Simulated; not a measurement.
# Ag8Se4, r2SCAN with spin-orbit coupling: a self-consistent calculation at fixed positions

Program: an electronic-structure code (development build), plane waves with its own PAW datasets. The cell is a known structure type with other elements put in, at an estimated volume. It was generated, and needn't be a real material.

## Input

Lengths are in Å, energies in eV and positions fractional. Keys for the starting density, mixing and convergence are left out.

```yaml
crystal:
  lattice:
    - [3.001953, 0.0, 7.13948]
    - [0.0, 4.294326, 0.0]
    - [-7.84666, 0.0, 0.0]
  atoms:
    - { symbol: Ag, position: [0.37099, 0.1507, 0.35219] }
    - { symbol: Ag, position: [0.12901, 0.6507, 0.14781] }
    - { symbol: Ag, position: [0.62901, 0.8493, 0.64781] }
    - { symbol: Ag, position: [0.87099, 0.3493, 0.85219] }
    - { symbol: Ag, position: [0.99566, 0.8383, 0.66296] }
    - { symbol: Ag, position: [0.50434, 0.3383, 0.83704] }
    - { symbol: Ag, position: [0.00434, 0.1617, 0.33704] }
    - { symbol: Ag, position: [0.49566, 0.6617, 0.16296] }
    - { symbol: Se, position: [0.24247, 0.1584, 0.97068] }
    - { symbol: Se, position: [0.25753, 0.6584, 0.52932] }
    - { symbol: Se, position: [0.75753, 0.8416, 0.02932] }
    - { symbol: Se, position: [0.74247, 0.3416, 0.47068] }
kpoints:
  mp_grid: { grid: [3, 4, 3], shift: [0.0, 0.0, 0.5] }
magnetization:
  noncollinear: true
  spin_orbit: true
scf:
  occupations: { method: fermi_dirac, width: 0.0343 }
hamiltonian:
  pseudopotentials: { kind: paw_fr }
  xc: r2scan
basis:
  ecutwfc: 500
```

## Result

- Free energy: -82670.7097 eV per cell, -6889.2258 eV per atom (its zero depends on the PAW datasets)
- Energy extrapolated to zero smearing: -82670.7094 eV per cell
- Valence electrons: 216
- k-points at the start of the run: 15
- Spin: spinor wavefunctions, with every site's spin moment under 0.01 μB

Electrons near each atom are the smooth valence density's integral over a sphere (radii in Å: Ag 1.40, Se 1.40). The spheres may overlap, only waves up to 11 Å⁻¹ are summed, and the values aren't ionic charges.

| Atom | Electrons |
|---|---|
| Ag 1 | 18.07 |
| Ag 2 | 18.07 |
| Ag 3 | 18.07 |
| Ag 4 | 18.07 |
| Ag 5 | 17.98 |
| Ag 6 | 17.98 |
| Ag 7 | 17.98 |
| Ag 8 | 17.98 |
| Se 9 | 15.03 |
| Se 10 | 15.03 |
| Se 11 | 15.03 |
| Se 12 | 15.03 |

Long-wave Fourier components of the smooth valence density, as the integral over the cell of the density times exp(-iG·r), in electrons:

| h k l | d, Å | Re | Im |
|---|---|---|---|
| 1 0 -1 | 6.493 | 26.2 | 0.00 |
| 1 0 1 | 4.314 | -31.7 | 0.00 |
| 0 1 1 | 3.693 | -9.61 | 0.00 |
| 0 1 -1 | 3.693 | -9.61 | 0.00 |
| 1 1 0 | 3.680 | 8.35 | 0.00 |
| 1 -1 0 | 3.680 | 8.35 | 0.00 |
| 0 0 2 | 3.617 | 3.08 | 0.00 |
| 1 1 -1 | 3.582 | -3.78 | 0.00 |
| 1 -1 -1 | 3.582 | 3.78 | 0.00 |
| 2 0 0 | 3.570 | 5.45 | 0.00 |
| 2 0 -2 | 3.246 | -19.2 | 0.00 |
| 1 1 1 | 3.043 | -31.5 | 0.00 |
| 1 -1 1 | 3.043 | 31.5 | 0.00 |
| 1 1 -2 | 2.884 | -34.2 | 0.00 |

This state isn't known to be the ground state.
